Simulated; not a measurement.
# NaCa2RePb6, PBE: a self-consistent calculation at fixed positions

Program: an electronic-structure code (development build), plane waves with its own PAW datasets. The cell is a known structure type with other elements put in, at an estimated volume. It was generated, and needn't be a real material.

## Input

Lengths are in Å, energies in eV and positions fractional. Keys for the starting density, mixing and convergence are left out.

```yaml
crystal:
  lattice:
    - [0.0, 5.028121, 5.028121]
    - [5.028121, 0.0, 5.028121]
    - [5.028121, 5.028121, 0.0]
  atoms:
    - { symbol: Na, position: [0.5, 0.5, 0.5] }
    - { symbol: Ca, position: [0.25, 0.25, 0.25] }
    - { symbol: Ca, position: [0.75, 0.75, 0.75] }
    - { symbol: Re, position: [0.0, 0.0, 0.0] }
    - { symbol: Pb, position: [0.776, 0.224, 0.224] }
    - { symbol: Pb, position: [0.224, 0.776, 0.224] }
    - { symbol: Pb, position: [0.224, 0.776, 0.776] }
    - { symbol: Pb, position: [0.776, 0.224, 0.776] }
    - { symbol: Pb, position: [0.224, 0.224, 0.776] }
    - { symbol: Pb, position: [0.776, 0.776, 0.224] }
kpoints:
  mp_grid: { grid: [3, 3, 3], shift: [0.0, 0.0, 0.0] }
magnetization:
  spin_polarized: false
scf:
  occupations: { method: fermi_dirac }
  lower_state_search: "off"
hamiltonian:
  pseudopotentials: { kind: paw }
  xc: pbe
basis:
  ecutwfc: 420
```

## Result

- Free energy: -87411.4337 eV per cell, -8741.1434 eV per atom (its zero depends on the PAW datasets)
- Energy extrapolated to zero smearing: -87411.3606 eV per cell
- Valence electrons: 128
- k-points at the start of the run: 4
- Spin: not polarised

Electrons near each atom are the smooth valence density's integral over a sphere (radii in Å: Na 1.40, Ca 1.40, Re 1.40, Pb 1.40). The spheres may overlap, only waves up to 11 Å⁻¹ are summed, and the values aren't ionic charges.

| Atom | Electrons |
|---|---|
| Na 1 | 8.67 |
| Ca 2 | 8.37 |
| Ca 3 | 8.37 |
| Re 4 | 15.87 |
| Pb 5 | 12.49 |
| Pb 6 | 12.49 |
| Pb 7 | 12.49 |
| Pb 8 | 12.49 |
| Pb 9 | 12.49 |
| Pb 10 | 12.49 |

Long-wave Fourier components of the smooth valence density, as its integral over the cell times exp(-iG·r), in electrons:

| h k l | d, Å | Re | Im |
|---|---|---|---|
| 0 1 0 | 5.806 | 15.8 | 0.00 |
| 1 0 0 | 5.806 | 15.8 | 0.00 |
| 1 1 1 | 5.806 | 15.8 | 0.00 |
| 0 0 1 | 5.806 | 15.8 | 0.00 |
| 0 1 1 | 5.028 | 27.7 | 0.00 |
| 1 0 1 | 5.028 | 27.7 | 0.00 |
| 1 1 0 | 5.028 | 27.7 | 0.00 |
| 1 1 2 | 3.555 | 13.9 | 0.00 |
| 1 2 1 | 3.555 | 13.9 | 0.00 |
| 1 -1 0 | 3.555 | 13.9 | 0.00 |
| 2 1 1 | 3.555 | 13.9 | 0.00 |
| 0 1 -1 | 3.555 | 13.9 | 0.00 |
| 1 0 -1 | 3.555 | 13.9 | 0.00 |
| 2 2 1 | 3.032 | -0.18 | 0.00 |

This state isn't known to be the ground state.
